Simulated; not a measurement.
# Nb3Mn3Al2Bi, r2SCAN +U: a self-consistent calculation at fixed positions

Program: an electronic-structure code (development build), plane waves with its own PAW datasets. The cell is a crystal's, with a point defect. It was generated, and needn't be a real material.

## Input

Lengths are in Å, energies in eV and positions fractional. Keys for the starting density, mixing and convergence are left out.

```yaml
crystal:
  lattice:
    - [6.623706, -0.049219, 0.027087]
    - [-3.354477, 5.730447, 0.131957]
    - [0.015039, 0.093279, 3.84033]
  atoms:
    - { symbol: Nb, position: [0.597775, 0.015175, 0.543286] }
    - { symbol: Nb, position: [0.439819, 0.412506, 0.474027] }
    - { symbol: Nb, position: [0.990083, 0.578415, 0.443111] }
    - { symbol: Mn, position: [0.234382, 0.991439, 0.044493] }
    - { symbol: Mn, position: [0.756791, 0.77668, 0.980765] }
    - { symbol: Mn, position: [0.039882, 0.265503, 0.989081] }
    - { symbol: Al, position: [0.313047, 0.678723, 0.009634] }
    - { symbol: Bi, position: [0.661546, 0.3462, 0.018036] }
    - { symbol: Al, position: [0.994855, 0.98211, 0.508034] }
kpoints:
  mp_grid: { grid: [3, 3, 5], shift: [0.5, 0.5, 0.0] }
magnetization:
  spin_polarized: false
scf:
  occupations: { method: fermi_dirac }
  lower_state_search: "off"
hamiltonian:
  pseudopotentials: { kind: paw }
  xc: r2scan
  hubbard:
    projectors: all-electron-ortho-atomic
    sites:
      - { species: Mn, l: d, u_eff: 4.89 }
      - { species: Nb, l: d, u_eff: 2.93 }
basis:
  ecutwfc: 500
```

## Result

- Free energy: -38865.7710 eV per cell, -4318.4190 eV per atom (its zero depends on the PAW datasets)
- Energy extrapolated to zero smearing: -38865.6994 eV per cell
- Valence electrons: 105
- k-points at the start of the run: 23
- Spin: not polarised

Electrons near each atom are the smooth valence density's integral over a sphere (radii in Å: Nb 1.40, Mn 1.40, Al 1.40, Bi 1.40). The spheres may overlap, only waves up to 11 Å⁻¹ are summed, and the values aren't ionic charges.

| Atom | Electrons |
|---|---|
| Nb 1 | 11.26 |
| Nb 2 | 11.41 |
| Nb 3 | 11.45 |
| Mn 4 | 14.75 |
| Mn 5 | 14.69 |
| Mn 6 | 14.53 |
| Al 7 | 2.62 |
| Bi 8 | 13.63 |
| Al 9 | 2.73 |

Eigenvalues of the Hubbard occupation matrices (for one spin):

- Nb 1 4d: 0.33 0.40 0.45 0.47 0.59
- Nb 2 4d: 0.33 0.40 0.43 0.53 0.59
- Nb 3 4d: 0.33 0.38 0.47 0.51 0.61
- Mn 4 3d: 0.12 0.18 0.87 0.88 0.89
- Mn 5 3d: 0.10 0.15 0.87 0.89 0.90
- Mn 6 3d: 0.07 0.13 0.88 0.89 0.91

Long-wave Fourier components of the smooth valence density, as its integral over the cell times exp(-iG·r), in electrons:

| h k l | d, Å | Re | Im |
|---|---|---|---|
| 1 -1 0 | 5.765 | 3.90 | -10.6 |
| 0 1 0 | 5.700 | 0.61 | -8.95 |
| 1 0 0 | 5.689 | 1.69 | 8.18 |
| 0 0 1 | 3.837 | 20.2 | -4.30 |
| 1 -2 0 | 3.318 | -6.54 | -4.66 |
| 2 -1 0 | 3.312 | -7.66 | 8.46 |
| 1 1 0 | 3.275 | -10.6 | -5.24 |
| 0 1 1 | 3.259 | 10.2 | -1.69 |
| 1 0 1 | 3.229 | 7.34 | 0.27 |
| 1 -1 -1 | 3.220 | 20.4 | -5.20 |
| 1 -1 1 | 3.168 | 5.72 | -3.03 |
| 1 0 -1 | 3.134 | 16.8 | 4.27 |
| 0 1 -1 | 3.112 | 10.8 | -7.48 |
| 2 -2 0 | 2.882 | -2.57 | 7.72 |

This state isn't known to be the ground state.
